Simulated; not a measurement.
# Pt2Al4, PBE: a self-consistent calculation at fixed positions

Program: an electronic-structure code (development build), plane waves with its own PAW datasets. The cell is strained, with displaced atoms. It was generated, and needn't be a real material.

## Input

Lengths are in Å, energies in eV and positions fractional. Keys for the starting density, mixing and convergence are left out.

```yaml
crystal:
  lattice:
    - [-2.93963, 5.920805, 2.957925]
    - [2.943792, 0.019612, 2.922863]
    - [2.961186, 2.970071, 0.002219]
  atoms:
    - { symbol: Pt, position: [0.989996, 0.997149, 0.04037] }
    - { symbol: Pt, position: [0.511679, 0.487589, 0.030555] }
    - { symbol: Al, position: [0.104087, 0.325192, 0.260945] }
    - { symbol: Al, position: [0.620124, 0.878786, 0.252443] }
    - { symbol: Al, position: [0.376209, 0.158073, 0.691968] }
    - { symbol: Al, position: [0.839484, 0.612371, 0.740633] }
kpoints:
  mp_grid: { grid: [3, 5, 5], shift: [0.5, 0.5, 0.5] }
magnetization:
  spin_polarized: false
scf:
  occupations: { method: fermi_dirac }
  lower_state_search: "off"
hamiltonian:
  pseudopotentials: { kind: paw }
  xc: pbe
basis:
  ecutwfc: 420
```

## Result

- Free energy: -27200.0133 eV per cell, -4533.3355 eV per atom (its zero depends on the PAW datasets)
- Energy extrapolated to zero smearing: -27199.9787 eV per cell
- Valence electrons: 48
- k-points at the start of the run: 38
- Spin: not polarised

Electrons near each atom are the smooth valence density's integral over a sphere (radii in Å: Pt 1.40, Al 1.40). The spheres may overlap, only waves up to 11 Å⁻¹ are summed, and the values aren't ionic charges.

| Atom | Electrons |
|---|---|
| Pt 1 | 17.37 |
| Pt 2 | 17.49 |
| Al 3 | 2.37 |
| Al 4 | 2.50 |
| Al 5 | 2.39 |
| Al 6 | 2.63 |

Long-wave Fourier components of the smooth valence density, as its integral over the cell times exp(-iG·r), in electrons:

| h k l | d, Å | Re | Im |
|---|---|---|---|
| 1 0 0 | 6.819 | -0.25 | 2.72 |
| 1 0 1 | 3.567 | 0.29 | 0.98 |
| 0 1 1 | 3.562 | -0.45 | -1.77 |
| 0 1 0 | 3.526 | 0.09 | -1.10 |
| 1 1 1 | 3.412 | 23.9 | -4.46 |
| 2 0 0 | 3.409 | 23.9 | -0.38 |
| 0 0 1 | 3.409 | 23.1 | -5.51 |
| 1 -1 0 | 3.382 | 24.3 | -1.30 |
| 2 0 1 | 2.960 | 19.0 | -5.58 |
| 1 -1 -1 | 2.951 | 19.1 | 3.69 |
| 1 1 0 | 2.930 | 19.6 | 0.66 |
| 2 1 1 | 2.712 | 0.17 | 1.66 |
| 1 0 -1 | 2.706 | -0.33 | 2.04 |
| 2 -1 0 | 2.698 | 0.25 | 3.34 |

This state isn't known to be the ground state.
